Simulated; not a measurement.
# Y2O4Ir2, r2SCAN with spin-orbit coupling: a self-consistent calculation at fixed positions

Program: an electronic-structure code (development build), plane waves with its own PAW datasets. The cell is a known structure type with other elements put in, at an estimated volume. It was generated, and needn't be a real material.

## Input

Lengths are in Å, energies in eV and positions fractional. Keys for the starting density, mixing and convergence are left out.

```yaml
crystal:
  lattice:
    - [1.761, 3.050137, 0.0]
    - [-1.761, 3.050137, 0.0]
    - [0.0, 0.0, 11.349184]
  atoms:
    - { symbol: "Y", position: [0.0, 0.0, 0.0] }
    - { symbol: "Y", position: [0.0, 0.0, 0.5] }
    - { symbol: O, position: [0.3333, 0.3334, 0.0905] }
    - { symbol: O, position: [0.6666, 0.6667, 0.5905] }
    - { symbol: O, position: [0.3333, 0.3334, 0.4095] }
    - { symbol: O, position: [0.6667, 0.6667, 0.9095] }
    - { symbol: Ir, position: [0.3333, 0.3334, 0.25] }
    - { symbol: Ir, position: [0.6666, 0.6667, 0.75] }
kpoints:
  mp_grid: { grid: [6, 6, 2], shift: [0.0, 0.0, 0.0] }
magnetization:
  noncollinear: true
  spin_orbit: true
scf:
  occupations: { method: fermi_dirac }
hamiltonian:
  pseudopotentials: { kind: paw_fr }
  xc: r2scan
basis:
  ecutwfc: 500
```

## Result

- Free energy: -33836.0470 eV per cell, -4229.5059 eV per atom (its zero depends on the PAW datasets)
- Energy extrapolated to zero smearing: -33835.9209 eV per cell
- Valence electrons: 80
- k-points at the start of the run: 40
- Spin: spinor wavefunctions, with every site's spin moment under 0.01 μB

Electrons near each atom are the smooth valence density's integral over a sphere (radii in Å: Y 1.40, O 0.95, Ir 1.40). The spheres may overlap, only waves up to 11 Å⁻¹ are summed, and the values aren't ionic charges.

| Atom | Electrons |
|---|---|
| Y 1 | 9.03 |
| Y 2 | 9.03 |
| O 3 | 5.92 |
| O 4 | 5.92 |
| O 5 | 5.92 |
| O 6 | 5.92 |
| Ir 7 | 16.44 |
| Ir 8 | 16.44 |

Long-wave Fourier components of the smooth valence density, as its integral over the cell times exp(-iG·r), in electrons:

| h k l | d, Å | Re | Im |
|---|---|---|---|
| 0 0 2 | 5.675 | -2.67 | 0.00 |
| 0 1 0 | 3.050 | -8.39 | 0.01 |
| 1 0 0 | 3.050 | -8.39 | 0.00 |
| 1 1 0 | 3.050 | -8.38 | 0.00 |
| 0 1 1 | 2.946 | -25.0 | 0.01 |
| 0 1 -1 | 2.946 | 25.0 | -0.01 |
| 1 0 1 | 2.946 | -25.0 | -0.01 |
| 1 0 -1 | 2.946 | 25.0 | 0.01 |
| 1 1 1 | 2.946 | 25.0 | 0.00 |
| 1 1 -1 | 2.946 | -25.0 | 0.00 |
| 0 0 4 | 2.837 | 18.2 | 0.00 |
| 0 1 2 | 2.687 | 14.4 | 0.00 |
| 0 1 -2 | 2.687 | 14.4 | 0.00 |
| 1 0 2 | 2.687 | 14.4 | 0.00 |

A later search on this cell and these settings reached a state 35 meV per atom lower, so the state above isn't the ground state.
